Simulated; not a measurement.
# I2O4Sr2Bi2, r2SCAN: a self-consistent calculation at fixed positions

Program: an electronic-structure code (development build), plane waves with its own PAW datasets. The cell is disordered. It was generated, and needn't be a real material.

## Input

Lengths are in Å, energies in eV and positions fractional. Keys for the starting density, mixing and convergence are left out.

```yaml
crystal:
  lattice:
    - [5.384497, -0.615301, -0.350032]
    - [1.576742, 5.435643, -0.938471]
    - [0.241025, 0.844907, 7.986002]
  atoms:
    - { symbol: I, position: [0.63192, 0.251624, 0.576983] }
    - { symbol: I, position: [0.225973, 0.444077, 0.882546] }
    - { symbol: O, position: [0.127211, 0.787588, 0.228691] }
    - { symbol: O, position: [0.436502, 0.80329, 0.934207] }
    - { symbol: O, position: [0.677098, 0.481704, 0.85351] }
    - { symbol: O, position: [0.210375, 0.07615, 0.49131] }
    - { symbol: Sr, position: [0.623182, 0.512078, 0.210774] }
    - { symbol: Sr, position: [0.90415, 0.001821, 0.928979] }
    - { symbol: Bi, position: [0.565029, 0.76709, 0.615075] }
    - { symbol: Bi, position: [0.103551, 0.551374, 0.49352] }
kpoints:
  mp_grid: { grid: [4, 3, 3], shift: [0.0, 0.0, 0.0] }
magnetization:
  spin_polarized: false
scf:
  occupations: { method: tetrahedron }
  lower_state_search: "off"
hamiltonian:
  pseudopotentials: { kind: paw }
  xc: r2scan
basis:
  ecutwfc: 500
```

## Result

- Free energy: -49254.4338 eV per cell, -4925.4434 eV per atom (its zero depends on the PAW datasets)
- Valence electrons: 108
- k-points at the start of the run: 19
- Spin: not polarised

Electrons near each atom are the smooth valence density's integral over a sphere (radii in Å: I 1.40, O 0.95, Sr 1.40, Bi 1.40). The spheres may overlap, only waves up to 11 Å⁻¹ are summed, and the values aren't ionic charges.

| Atom | Electrons |
|---|---|
| I 1 | 15.17 |
| I 2 | 15.07 |
| O 3 | 5.39 |
| O 4 | 5.42 |
| O 5 | 5.46 |
| O 6 | 5.38 |
| Sr 7 | 7.94 |
| Sr 8 | 7.94 |
| Bi 9 | 12.78 |
| Bi 10 | 12.68 |

Long-wave Fourier components of the smooth valence density, as its integral over the cell times exp(-iG·r), in electrons:

| h k l | d, Å | Re | Im |
|---|---|---|---|
| 0 0 1 | 8.017 | -12.1 | 22.3 |
| 0 1 0 | 5.641 | -21.1 | 4.79 |
| 1 0 0 | 5.343 | -10.2 | -3.68 |
| 0 1 -1 | 4.720 | -7.89 | 7.35 |
| 1 0 -1 | 4.524 | 8.41 | 5.71 |
| 0 1 1 | 4.514 | 4.90 | 1.35 |
| 1 0 1 | 4.371 | 1.69 | -15.2 |
| 1 1 0 | 4.266 | 8.20 | 5.85 |
| 0 0 2 | 4.008 | 20.4 | 2.98 |
| 1 1 -1 | 3.873 | 8.57 | 5.44 |
| 1 1 1 | 3.668 | 2.77 | -7.33 |
| 1 -1 0 | 3.581 | -4.42 | 5.83 |
| 0 1 -2 | 3.343 | 1.62 | 1.80 |
| 1 -1 1 | 3.276 | -1.66 | 10.9 |

This state isn't known to be the ground state.
